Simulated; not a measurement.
# Al4P4Ga, PBE: a self-consistent calculation at fixed positions

Program: an electronic-structure code (development build), plane waves with its own PAW datasets. The cell is a crystal's, with a point defect. It was generated, and needn't be a real material.

## Input

Lengths are in Å, energies in eV and positions fractional. Keys for the starting density, mixing and convergence are left out.

```yaml
crystal:
  lattice:
    - [-2.921095, 2.823823, 5.778687]
    - [2.870064, -2.995552, 5.839035]
    - [2.819879, 2.833987, -0.05569]
  atoms:
    - { symbol: Al, position: [0.031467, 0.980069, 0.101613] }
    - { symbol: Al, position: [0.981889, 0.492657, 0.473062] }
    - { symbol: Al, position: [0.484284, 0.978087, 0.527995] }
    - { symbol: Al, position: [0.52944, 0.479921, 0.058391] }
    - { symbol: P, position: [0.101151, 0.106921, 0.482181] }
    - { symbol: P, position: [0.107502, 0.592674, 0.005304] }
    - { symbol: P, position: [0.629809, 0.159481, 0.083396] }
    - { symbol: P, position: [0.596489, 0.636778, 0.571145] }
    - { symbol: Ga, position: [0.736018, 0.735914, 0.031663] }
kpoints:
  mp_grid: { grid: [3, 3, 5], shift: [0.5, 0.5, 0.5] }
magnetization:
  spin_polarized: false
scf:
  occupations: { method: fermi_dirac }
  lower_state_search: "off"
hamiltonian:
  pseudopotentials: { kind: paw }
  xc: pbe
basis:
  ecutwfc: 420
```

## Result

- Free energy: -8954.0510 eV per cell, -994.8946 eV per atom (its zero depends on the PAW datasets)
- Energy extrapolated to zero smearing: -8954.0014 eV per cell
- Valence electrons: 45
- k-points at the start of the run: 23
- Spin: not polarised

Electrons near each atom are the smooth valence density's integral over a sphere (radii in Å: Al 1.40, P 1.39, Ga 1.40). The spheres may overlap, only waves up to 11 Å⁻¹ are summed, and the values aren't ionic charges.

| Atom | Electrons |
|---|---|
| Al 1 | 2.42 |
| Al 2 | 2.12 |
| Al 3 | 1.98 |
| Al 4 | 2.35 |
| P 5 | 4.77 |
| P 6 | 4.57 |
| P 7 | 4.49 |
| P 8 | 4.87 |
| Ga 9 | 12.33 |

Long-wave Fourier components of the smooth valence density, as its integral over the cell times exp(-iG·r), in electrons:

| h k l | d, Å | Re | Im |
|---|---|---|---|
| 0 1 0 | 6.750 | -1.71 | 11.3 |
| 1 0 0 | 6.658 | -0.81 | 12.2 |
| 1 1 0 | 5.807 | -10.1 | -3.16 |
| 1 -1 0 | 4.105 | 10.4 | -0.21 |
| 0 0 1 | 3.997 | 9.84 | -3.83 |
| 1 2 0 | 3.521 | 5.07 | -11.7 |
| 2 1 0 | 3.482 | 1.57 | -8.49 |
| 0 1 -1 | 3.469 | -2.39 | 10.1 |
| 1 0 -1 | 3.445 | -2.70 | 10.4 |
| 0 1 1 | 3.410 | -2.30 | 7.61 |
| 1 0 1 | 3.409 | 1.22 | 9.09 |
| 0 2 0 | 3.375 | -6.60 | -9.83 |
| 1 1 -1 | 3.335 | -9.23 | 5.63 |
| 2 0 0 | 3.329 | -5.00 | -10.6 |

This state isn't known to be the ground state.
